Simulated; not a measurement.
# LuSn3, PBE0: a self-consistent calculation at fixed positions

Program: an electronic-structure code (development build), plane waves with its own PAW datasets. The cell is a known structure type with other elements put in, at an estimated volume. It was generated, and needn't be a real material.

## Input

Lengths are in Å, energies in eV and positions fractional. Keys for the starting density, mixing and convergence are left out.

```yaml
crystal:
  lattice:
    - [4.935313, 0.0, 0.0]
    - [0.0, 4.935313, 0.0]
    - [0.0, 0.0, 4.935313]
  atoms:
    - { symbol: Lu, position: [0.0, 0.0, 0.0] }
    - { symbol: Sn, position: [0.0, 0.5, 0.5] }
    - { symbol: Sn, position: [0.5, 0.0, 0.5] }
    - { symbol: Sn, position: [0.5, 0.5, 0.0] }
kpoints:
  mp_grid: { grid: [2, 2, 2], shift: [0, 0, 0] }
magnetization:
  spin_polarized: false
scf:
  occupations: { method: fermi_dirac }
hamiltonian:
  pseudopotentials: { kind: paw }
  xc: pbe0
basis:
  ecutwfc: 420
```

## Result

The hybrid ran on the mesh above. Its free energy and density were then corrected to a 4×4×4 mesh, by adding the change that a PBE run showed between the two meshes.

- Free energy: -32813.2292 eV per cell, -8203.3073 eV per atom (its zero depends on the PAW datasets)
- Valence electrons: 67
- k-points at the start of the run: 4
- Spin: not polarised

Electrons near each atom are the smooth valence density's integral over a sphere (radii in Å: Lu 1.40, Sn 1.40). The spheres may overlap, only waves up to 11 Å⁻¹ are summed, and the values aren't ionic charges.

| Atom | Electrons |
|---|---|
| Lu 1 | 22.60 |
| Sn 2 | 12.07 |
| Sn 3 | 12.07 |
| Sn 4 | 12.07 |

Long-wave Fourier components of the smooth valence density, as its integral over the cell times exp(-iG·r), in electrons:

| h k l | d, Å | Re | Im |
|---|---|---|---|
| 0 0 1 | 4.935 | 9.99 | 0.00 |
| 0 1 0 | 4.935 | 9.99 | 0.00 |
| 1 0 0 | 4.935 | 9.99 | 0.00 |
| 0 1 1 | 3.490 | 9.24 | 0.00 |
| 0 1 -1 | 3.490 | 9.24 | 0.00 |
| 1 0 1 | 3.490 | 9.24 | 0.00 |
| 1 0 -1 | 3.490 | 9.24 | 0.00 |
| 1 1 0 | 3.490 | 9.24 | 0.00 |
| 1 -1 0 | 3.490 | 9.24 | 0.00 |
| 1 1 1 | 2.849 | 39.7 | 0.00 |
| 1 1 -1 | 2.849 | 39.7 | 0.00 |
| 1 -1 1 | 2.849 | 39.7 | 0.00 |
| 1 -1 -1 | 2.849 | 39.7 | 0.00 |
| 0 0 2 | 2.468 | 35.2 | 0.00 |

This state isn't known to be the ground state.
